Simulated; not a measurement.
# CaH6, PBEsol: a self-consistent calculation at fixed positions

Program: an electronic-structure code (development build), plane waves with its own PAW datasets. The cell is a known structure type with other elements put in, at an estimated volume. It was generated, and needn't be a real material.

## Input

Lengths are in Å, energies in eV and positions fractional. Keys for the starting density, mixing and convergence are left out.

```yaml
crystal:
  lattice:
    - [4.079385, 0.0, 0.0]
    - [0.0, 4.079385, 0.0]
    - [0.0, 0.0, 4.079385]
  atoms:
    - { symbol: Ca, position: [0.0, 0.0, 0.0] }
    - { symbol: H, position: [0.5, 0.5, 0.207] }
    - { symbol: H, position: [0.5, 0.5, 0.793] }
    - { symbol: H, position: [0.207, 0.5, 0.5] }
    - { symbol: H, position: [0.793, 0.5, 0.5] }
    - { symbol: H, position: [0.5, 0.207, 0.5] }
    - { symbol: H, position: [0.5, 0.793, 0.5] }
kpoints:
  mp_grid: { grid: [5, 5, 5], shift: [0.5, 0.5, 0.5] }
magnetization:
  spin_polarized: false
scf:
  occupations: { method: fermi_dirac }
  lower_state_search: "off"
hamiltonian:
  pseudopotentials: { kind: paw }
  xc: pbesol
basis:
  ecutwfc: 420
```

## Result

- Free energy: -1883.7965 eV per cell, -269.1138 eV per atom (its zero depends on the PAW datasets)
- Energy extrapolated to zero smearing: -1883.7946 eV per cell
- Valence electrons: 16
- k-points at the start of the run: 10
- Spin: not polarised

Electrons near each atom are the smooth valence density's integral over a sphere (radii in Å: Ca 1.40, H 0.66). The spheres may overlap, only waves up to 11 Å⁻¹ are summed, and the values aren't ionic charges.

| Atom | Electrons |
|---|---|
| Ca 1 | 8.21 |
| H 2 | 0.50 |
| H 3 | 0.50 |
| H 4 | 0.50 |
| H 5 | 0.50 |
| H 6 | 0.50 |
| H 7 | 0.50 |

Long-wave Fourier components of the smooth valence density, as its integral over the cell times exp(-iG·r), in electrons:

| h k l | d, Å | Re | Im |
|---|---|---|---|
| 0 0 1 | 4.079 | 4.03 | 0.00 |
| 0 1 0 | 4.079 | 4.03 | 0.00 |
| 1 0 0 | 4.079 | 4.03 | 0.00 |
| 0 1 1 | 2.885 | 5.90 | 0.00 |
| 0 1 -1 | 2.885 | 5.90 | 0.00 |
| 1 0 1 | 2.885 | 5.90 | 0.00 |
| 1 0 -1 | 2.885 | 5.90 | 0.00 |
| 1 1 0 | 2.885 | 5.90 | 0.00 |
| 1 -1 0 | 2.885 | 5.90 | 0.00 |
| 1 1 1 | 2.355 | 5.31 | 0.00 |
| 1 1 -1 | 2.355 | 5.31 | 0.00 |
| 1 -1 1 | 2.355 | 5.31 | 0.00 |
| 1 -1 -1 | 2.355 | 5.31 | 0.00 |
| 0 0 2 | 2.040 | 4.50 | 0.00 |

This state isn't known to be the ground state.
